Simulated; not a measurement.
# Pd2Sb2Ba2, PBEsol +U: a self-consistent calculation at fixed positions

Program: an electronic-structure code (development build), plane waves with its own PAW datasets. The cell is a known structure type with other elements put in, then strained and with its atoms displaced. It was generated, and needn't be a real material.

## Input

Lengths are in Å, energies in eV and positions fractional. Keys for the starting density, mixing and convergence are left out.

```yaml
crystal:
  lattice:
    - [5.009612, -0.061769, -0.098531]
    - [-2.5583, 4.160072, 0.172514]
    - [-0.199524, 0.288187, 9.85764]
  atoms:
    - { symbol: Pd, position: [0.333401, 0.629569, 0.749399] }
    - { symbol: Pd, position: [0.682696, 0.352587, 0.254343] }
    - { symbol: Sb, position: [0.328709, 0.696769, 0.23255] }
    - { symbol: Sb, position: [0.634095, 0.274479, 0.747646] }
    - { symbol: Ba, position: [0.993083, 0.999687, 0.006012] }
    - { symbol: Ba, position: [0.986715, 0.955834, 0.489846] }
kpoints:
  mp_grid: { grid: [4, 5, 2], shift: [0.0, 0.5, 0.0] }
magnetization:
  spin_polarized: false
scf:
  occupations: { method: fermi_dirac }
  lower_state_search: "off"
hamiltonian:
  pseudopotentials: { kind: paw }
  xc: pbesol
  hubbard:
    projectors: all-electron-ortho-atomic
    sites: [{ species: Pd, l: d, u_eff: 1.14 }]
basis:
  ecutwfc: 420
```

## Result

- Free energy: -38358.6172 eV per cell, -6393.1029 eV per atom (its zero depends on the PAW datasets)
- Energy extrapolated to zero smearing: -38358.5428 eV per cell
- Valence electrons: 86
- k-points at the start of the run: 22
- Spin: not polarised

Electrons near each atom are the smooth valence density's integral over a sphere (radii in Å: Pd 1.40, Sb 1.40, Ba 1.40). The spheres may overlap, only waves up to 11 Å⁻¹ are summed, and the values aren't ionic charges.

| Atom | Electrons |
|---|---|
| Pd 1 | 17.16 |
| Pd 2 | 17.18 |
| Sb 3 | 13.10 |
| Sb 4 | 13.07 |
| Ba 5 | 7.33 |
| Ba 6 | 7.31 |

Eigenvalues of the Hubbard occupation matrices (for one spin):

- Pd 1 4d: 0.91 0.94 0.97 0.97 0.98
- Pd 2 4d: 0.92 0.94 0.97 0.98 0.98

Long-wave Fourier components of the smooth valence density, as its integral over the cell times exp(-iG·r), in electrons:

| h k l | d, Å | Re | Im |
|---|---|---|---|
| 0 0 1 | 9.839 | 0.83 | -0.81 |
| 0 0 2 | 4.920 | -41.6 | -1.93 |
| 1 -1 0 | 4.324 | -15.0 | -0.03 |
| 1 0 0 | 4.235 | -15.0 | -0.15 |
| 0 1 0 | 4.123 | -13.2 | -0.01 |
| 1 -1 -1 | 4.056 | 8.99 | -0.11 |
| 1 0 -1 | 3.894 | -7.48 | 2.17 |
| 1 0 1 | 3.886 | 6.98 | -5.48 |
| 0 1 1 | 3.884 | -0.24 | 0.36 |
| 1 -1 1 | 3.869 | -9.68 | 5.03 |
| 0 1 -1 | 3.726 | 0.55 | 0.03 |
| 1 -1 -2 | 3.356 | 28.2 | -2.67 |
| 0 0 3 | 3.280 | -1.40 | -1.73 |
| 0 1 2 | 3.255 | 30.2 | 3.13 |

This state isn't known to be the ground state.
